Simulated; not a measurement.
# H2As2Cr6, r2SCAN: a self-consistent calculation at fixed positions

Program: an electronic-structure code (development build), plane waves with its own PAW datasets. The cell is a known structure type with other elements put in, at an estimated volume. It was generated, and needn't be a real material.

## Input

Lengths are in Å, energies in eV and positions fractional. Keys for the starting density, mixing and convergence are left out.

```yaml
crystal:
  lattice:
    - [0.0, 5.290754, 0.0]
    - [5.290754, 0.0, 0.0]
    - [2.645377, 2.645377, -3.980898]
  atoms:
    - { symbol: H, position: [0.0, 0.0, 0.0] }
    - { symbol: H, position: [0.5, 0.5, 0.0] }
    - { symbol: As, position: [0.75, 0.25, 0.5] }
    - { symbol: As, position: [0.25, 0.75, 0.5] }
    - { symbol: Cr, position: [0.685, 0.185, 0.0] }
    - { symbol: Cr, position: [0.185, 0.315, 0.0] }
    - { symbol: Cr, position: [0.315, 0.815, 0.0] }
    - { symbol: Cr, position: [0.815, 0.685, 0.0] }
    - { symbol: Cr, position: [0.25, 0.25, 0.5] }
    - { symbol: Cr, position: [0.75, 0.75, 0.5] }
kpoints:
  mp_grid: { grid: [4, 4, 5], shift: [0.0, 0.0, 0.0] }
magnetization:
  spin_polarized: false
scf:
  occupations: { method: cold, width: 0.0132 }
  lower_state_search: "off"
hamiltonian:
  pseudopotentials: { kind: paw }
  xc: r2scan
basis:
  ecutwfc: 500
```

## Result

- Free energy: -30053.4558 eV per cell, -3005.3456 eV per atom (its zero depends on the PAW datasets)
- Energy extrapolated to zero smearing: -30053.4557 eV per cell
- Valence electrons: 116
- k-points at the start of the run: 27
- Spin: not polarised

Electrons near each atom are the smooth valence density's integral over a sphere (radii in Å: H 0.66, As 1.40, Cr 1.40). The spheres may overlap, only waves up to 11 Å⁻¹ are summed, and the values aren't ionic charges.

| Atom | Electrons |
|---|---|
| H 1 | 0.71 |
| H 2 | 0.71 |
| As 3 | 14.59 |
| As 4 | 14.59 |
| Cr 5 | 13.69 |
| Cr 6 | 13.69 |
| Cr 7 | 13.69 |
| Cr 8 | 13.69 |
| Cr 9 | 13.51 |
| Cr 10 | 13.51 |

Long-wave Fourier components of the smooth valence density, as its integral over the cell times exp(-iG·r), in electrons:

| h k l | d, Å | Re | Im |
|---|---|---|---|
| 0 0 1 | 3.981 | 0.20 | 0.00 |
| 1 1 1 | 3.741 | -6.74 | 0.00 |
| 1 -1 0 | 3.741 | -6.74 | 0.00 |
| 1 1 0 | 2.726 | -3.08 | 0.00 |
| 1 1 2 | 2.726 | -3.08 | 0.00 |
| 1 -1 1 | 2.726 | -3.08 | 0.00 |
| 1 -1 -1 | 2.726 | -3.08 | 0.00 |
| 0 2 1 | 2.645 | 13.3 | 0.00 |
| 2 0 1 | 2.645 | 13.3 | 0.00 |
| 1 2 1 | 2.268 | 20.1 | 0.00 |
| 1 2 2 | 2.268 | 20.1 | 0.00 |
| 1 -2 0 | 2.268 | -20.1 | 0.00 |
| 1 -2 -1 | 2.268 | -20.1 | 0.00 |
| 2 1 1 | 2.268 | -20.1 | 0.00 |

This state isn't known to be the ground state.
